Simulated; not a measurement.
# Sr4Cr2H6, r2SCAN: a self-consistent calculation at fixed positions

Program: an electronic-structure code (development build), plane waves with its own PAW datasets. The cell is a known structure type with other elements put in, then strained and with its atoms displaced. It was generated, and needn't be a real material.

## Input

Lengths are in Å, energies in eV and positions fractional. Keys for the starting density, mixing and convergence are left out.

```yaml
crystal:
  lattice:
    - [5.616594, 0.082467, -0.050142]
    - [2.600852, 5.356094, -0.12559]
    - [2.408806, 0.910162, 6.01024]
  atoms:
    - { symbol: Sr, position: [0.367318, 0.046728, 0.778581] }
    - { symbol: Sr, position: [0.657435, 0.958152, 0.20049] }
    - { symbol: Sr, position: [0.066311, 0.696999, 0.672525] }
    - { symbol: Sr, position: [0.921056, 0.279599, 0.35135] }
    - { symbol: Cr, position: [0.378866, 0.543918, 0.162999] }
    - { symbol: Cr, position: [0.598138, 0.462794, 0.822549] }
    - { symbol: H, position: [0.11764, 0.877834, 0.253389] }
    - { symbol: H, position: [0.861136, 0.166763, 0.76535] }
    - { symbol: H, position: [0.312095, 0.437754, 0.960235] }
    - { symbol: H, position: [0.671509, 0.579081, 0.028906] }
    - { symbol: H, position: [0.389568, 0.321899, 0.435428] }
    - { symbol: H, position: [0.646179, 0.651762, 0.569192] }
kpoints:
  mp_grid: { grid: [4, 4, 3], shift: [0.0, 0.0, 0.5] }
magnetization:
  spin_polarized: false
scf:
  occupations: { method: fermi_dirac }
  lower_state_search: "off"
hamiltonian:
  pseudopotentials: { kind: paw }
  xc: r2scan
basis:
  ecutwfc: 500
```

## Result

- Free energy: -21079.9019 eV per cell, -1756.6585 eV per atom (its zero depends on the PAW datasets)
- Energy extrapolated to zero smearing: -21079.7649 eV per cell
- Valence electrons: 74
- k-points at the start of the run: 26
- Spin: not polarised

Electrons near each atom are the smooth valence density's integral over a sphere (radii in Å: Sr 1.40, Cr 1.40, H 0.66). The spheres may overlap, only waves up to 11 Å⁻¹ are summed, and the values aren't ionic charges.

| Atom | Electrons |
|---|---|
| Sr 1 | 8.14 |
| Sr 2 | 8.12 |
| Sr 3 | 8.13 |
| Sr 4 | 8.14 |
| Cr 5 | 13.67 |
| Cr 6 | 13.88 |
| H 7 | 0.66 |
| H 8 | 0.67 |
| H 9 | 0.74 |
| H 10 | 0.70 |
| H 11 | 0.66 |
| H 12 | 0.68 |

Long-wave Fourier components of the smooth valence density, as its integral over the cell times exp(-iG·r), in electrons:

| h k l | d, Å | Re | Im |
|---|---|---|---|
| 0 0 1 | 6.047 | 7.71 | 1.52 |
| 0 1 0 | 5.277 | -14.8 | -0.16 |
| 1 0 0 | 4.814 | -15.1 | 0.04 |
| 1 1 0 | 4.560 | 14.3 | 2.30 |
| 1 1 1 | 4.550 | 12.2 | 1.12 |
| 1 0 1 | 4.421 | -15.5 | -2.74 |
| 0 1 1 | 4.247 | -7.57 | -0.06 |
| 0 1 -1 | 3.751 | -5.63 | 3.06 |
| 1 0 -1 | 3.337 | -13.0 | 0.47 |
| 1 1 -1 | 3.122 | 1.03 | 2.49 |
| 1 1 2 | 3.113 | 11.5 | 0.10 |
| 0 0 2 | 3.024 | -21.5 | -1.16 |
| 1 -1 0 | 3.014 | 3.72 | 1.20 |
| 1 0 2 | 2.963 | -2.00 | 0.91 |

This state isn't known to be the ground state.
